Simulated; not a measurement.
# LaI2Sb2Li2P2, a composed functional: a self-consistent calculation at fixed positions

Program: an electronic-structure code (development build), plane waves with its own PAW datasets. The cell is a stack of two films. It was generated, and needn't be a real material.

## Input

Lengths are in Å, energies in eV and positions fractional. Keys for the starting density, mixing and convergence are left out.

```yaml
crystal:
  lattice:
    - [4.005264, -0.009606, -0.028566]
    - [-0.009606, 3.979509, -0.03205]
    - [-0.103482, -0.116103, 14.295999]
  atoms:
    - { symbol: La, position: [0.420067, 0.998625, 0.230567] }
    - { symbol: I, position: [0.955085, 0.495986, 0.348616] }
    - { symbol: I, position: [0.964675, 0.482654, 0.11429] }
    - { symbol: Sb, position: [0.025649, 0.897728, 0.924457] }
    - { symbol: Sb, position: [0.538654, 0.452919, 0.930691] }
    - { symbol: Li, position: [0.504721, 0.976757, 0.757181] }
    - { symbol: Li, position: [0.023236, 0.462654, 0.588821] }
    - { symbol: P, position: [0.510173, 0.965846, 0.539209] }
    - { symbol: P, position: [0.037242, 0.442137, 0.815213] }
kpoints:
  mp_grid: { grid: [5, 5, 2], shift: [0.5, 0.5, 0.5] }
magnetization:
  spin_polarized: false
scf:
  occupations: { method: fermi_dirac, width: 0.038 }
  lower_state_search: "off"
hamiltonian:
  pseudopotentials: { kind: paw }
  xc: { exchange: r2scan, correlation: pbe }
total_charge: -1
basis:
  ecutwfc: 500
```

## Result

- Free energy: -36236.4921 eV per cell, -4026.2769 eV per atom (its zero depends on the PAW datasets)
- Energy extrapolated to zero smearing: -36236.4798 eV per cell
- Valence electrons: 92
- k-points at the start of the run: 25
- Spin: not polarised

Electrons near each atom are the smooth valence density's integral over a sphere (radii in Å: La 1.40, I 1.40, Sb 1.40, Li 1.40, P 1.39). The spheres may overlap, only waves up to 11 Å⁻¹ are summed, and the values aren't ionic charges.

| Atom | Electrons |
|---|---|
| La 1 | 8.31 |
| I 2 | 15.22 |
| I 3 | 15.31 |
| Sb 4 | 13.52 |
| Sb 5 | 13.45 |
| Li 6 | 2.48 |
| Li 7 | 2.40 |
| P 8 | 4.07 |
| P 9 | 4.82 |

Long-wave Fourier components of the smooth valence density, as its integral over the cell times exp(-iG·r), in electrons:

| h k l | d, Å | Re | Im |
|---|---|---|---|
| 0 0 1 | 14.293 | 25.1 | -11.9 |
| 0 0 2 | 7.147 | 4.39 | 17.2 |
| 0 0 3 | 4.764 | 1.98 | 15.9 |
| 1 0 0 | 4.005 | 18.9 | 3.44 |
| 0 1 0 | 3.979 | -20.3 | 1.12 |
| 1 0 -1 | 3.871 | 1.34 | 11.6 |
| 0 1 -1 | 3.849 | -2.89 | -9.67 |
| 1 0 1 | 3.842 | 5.58 | -10.9 |
| 0 1 1 | 3.817 | -6.80 | 12.6 |
| 0 0 4 | 3.573 | -18.7 | 5.49 |
| 1 0 -2 | 3.515 | 2.15 | 0.67 |
| 0 1 -2 | 3.501 | -0.08 | 4.50 |
| 1 0 2 | 3.472 | -0.70 | 4.41 |
| 0 1 2 | 3.453 | -6.37 | -0.34 |

This state isn't known to be the ground state.
